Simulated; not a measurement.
# As2Mn2Rb2, r2SCAN: a self-consistent calculation at fixed positions

Program: an electronic-structure code (development build), plane waves with its own PAW datasets. The cell is strained, with displaced atoms. It was generated, and needn't be a real material.

## Input

Lengths are in Å, energies in eV and positions fractional. Keys for the starting density, mixing and convergence are left out.

```yaml
crystal:
  lattice:
    - [4.304304, 0.00536, 0.028684]
    - [0.00536, 4.316736, 0.024108]
    - [0.05257, 0.044183, 7.945405]
  atoms:
    - { symbol: As, position: [0.991334, 0.520026, 0.187446] }
    - { symbol: As, position: [0.495473, 0.002699, 0.814211] }
    - { symbol: Mn, position: [0.011431, 0.016348, 0.001216] }
    - { symbol: Mn, position: [0.498275, 0.507244, 0.009914] }
    - { symbol: Rb, position: [0.987843, 0.4975, 0.636158] }
    - { symbol: Rb, position: [0.481979, 0.976449, 0.340245] }
kpoints:
  mp_grid: { grid: [4, 4, 3], shift: [0.0, 0.5, 0.0] }
magnetization:
  spin_polarized: false
scf:
  occupations: { method: fermi_dirac }
  lower_state_search: "off"
hamiltonian:
  pseudopotentials: { kind: paw }
  xc: r2scan
basis:
  ecutwfc: 500
```

## Result

- Free energy: -24091.6020 eV per cell, -4015.2670 eV per atom (its zero depends on the PAW datasets)
- Energy extrapolated to zero smearing: -24091.4735 eV per cell
- Valence electrons: 78
- k-points at the start of the run: 24
- Spin: not polarised

Electrons near each atom are the smooth valence density's integral over a sphere (radii in Å: As 1.40, Mn 1.40, Rb 1.40). The spheres may overlap, only waves up to 11 Å⁻¹ are summed, and the values aren't ionic charges.

| Atom | Electrons |
|---|---|
| As 1 | 14.18 |
| As 2 | 14.10 |
| Mn 3 | 14.24 |
| Mn 4 | 14.24 |
| Rb 5 | 7.51 |
| Rb 6 | 7.53 |

Long-wave Fourier components of the smooth valence density, as the integral over the cell of the density times exp(-iG·r), in electrons:

| h k l | d, Å | Re | Im |
|---|---|---|---|
| 0 0 1 | 7.944 | 30.0 | -1.74 |
| 0 1 0 | 4.316 | -0.03 | 1.40 |
| 1 0 0 | 4.304 | -0.02 | -0.93 |
| 0 0 2 | 3.972 | 4.00 | -1.96 |
| 0 1 1 | 3.811 | 3.06 | 12.9 |
| 1 0 1 | 3.805 | -0.71 | -13.0 |
| 0 1 -1 | 3.775 | -1.50 | -14.0 |
| 1 0 -1 | 3.764 | -0.81 | 11.4 |
| 1 1 0 | 3.051 | -7.99 | -3.06 |
| 1 -1 0 | 3.044 | -7.82 | -1.51 |
| 0 1 2 | 2.939 | -0.55 | 21.2 |
| 1 0 2 | 2.938 | 2.31 | -21.5 |
| 0 1 -2 | 2.907 | -1.40 | -24.1 |
| 1 0 -2 | 2.900 | -0.25 | 19.5 |

This state isn't known to be the ground state. Spin polarisation was switched off, and a magnetic state may lie much lower.
